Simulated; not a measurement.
# H2TiGaO6, PBE: a self-consistent calculation at fixed positions

Program: an electronic-structure code (development build), plane waves with its own PAW datasets. The cell is a known structure type with other elements put in, at an estimated volume. It was generated, and needn't be a real material.

## Input

Lengths are in Å, energies in eV and positions fractional. Keys for the starting density, mixing and convergence are left out.

```yaml
crystal:
  lattice:
    - [0.0, 3.306357, 3.306357]
    - [3.306357, 0.0, 3.306357]
    - [3.306357, 3.306357, 0.0]
  atoms:
    - { symbol: H, position: [0.25, 0.25, 0.25] }
    - { symbol: H, position: [0.75, 0.75, 0.75] }
    - { symbol: Ti, position: [0.5, 0.5, 0.5] }
    - { symbol: Ga, position: [0.0, 0.0, 0.0] }
    - { symbol: O, position: [0.7628, 0.2372, 0.2372] }
    - { symbol: O, position: [0.2372, 0.7628, 0.2372] }
    - { symbol: O, position: [0.2372, 0.7628, 0.7628] }
    - { symbol: O, position: [0.7628, 0.2372, 0.7628] }
    - { symbol: O, position: [0.2372, 0.2372, 0.7628] }
    - { symbol: O, position: [0.7628, 0.7628, 0.2372] }
kpoints:
  mp_grid: { grid: [5, 5, 5], shift: [0.0, 0.0, 0.0] }
magnetization:
  spin_polarized: false
scf:
  occupations: { method: methfessel_paxton, width: 0.0208 }
  lower_state_search: "off"
hamiltonian:
  pseudopotentials: { kind: paw }
  xc: pbe
basis:
  ecutwfc: 420
```

## Result

- Free energy: -9692.4199 eV per cell, -969.2420 eV per atom (its zero depends on the PAW datasets)
- Energy extrapolated to zero smearing: -9692.4199 eV per cell
- Valence electrons: 63
- k-points at the start of the run: 10
- Spin: not polarised

Electrons near each atom are the smooth valence density's integral over a sphere (radii in Å: H 0.66, Ti 1.40, Ga 1.40, O 0.95). The spheres may overlap, only waves up to 11 Å⁻¹ are summed, and the values aren't ionic charges.

| Atom | Electrons |
|---|---|
| H 1 | 0.32 |
| H 2 | 0.32 |
| Ti 3 | 14.87 |
| Ga 4 | 20.04 |
| O 5 | 5.94 |
| O 6 | 5.94 |
| O 7 | 5.94 |
| O 8 | 5.94 |
| O 9 | 5.94 |
| O 10 | 5.94 |

Long-wave Fourier components of the smooth valence density, as its integral over the cell times exp(-iG·r), in electrons:

| h k l | d, Å | Re | Im |
|---|---|---|---|
| 0 0 1 | 3.818 | 3.89 | 0.00 |
| 0 1 0 | 3.818 | 3.89 | 0.00 |
| 1 0 0 | 3.818 | 3.89 | 0.00 |
| 1 1 1 | 3.818 | 3.89 | 0.00 |
| 0 1 1 | 3.306 | 25.7 | 0.00 |
| 1 0 1 | 3.306 | 25.7 | 0.00 |
| 1 1 0 | 3.306 | 25.7 | 0.00 |
| 0 1 -1 | 2.338 | 6.97 | 0.00 |
| 1 0 -1 | 2.338 | 6.97 | 0.00 |
| 1 1 2 | 2.338 | 6.97 | 0.00 |
| 1 2 1 | 2.338 | 6.97 | 0.00 |
| 1 -1 0 | 2.338 | 6.97 | 0.00 |
| 2 1 1 | 2.338 | 6.97 | 0.00 |
| 1 1 -1 | 1.994 | 1.67 | 0.00 |

This state isn't known to be the ground state.
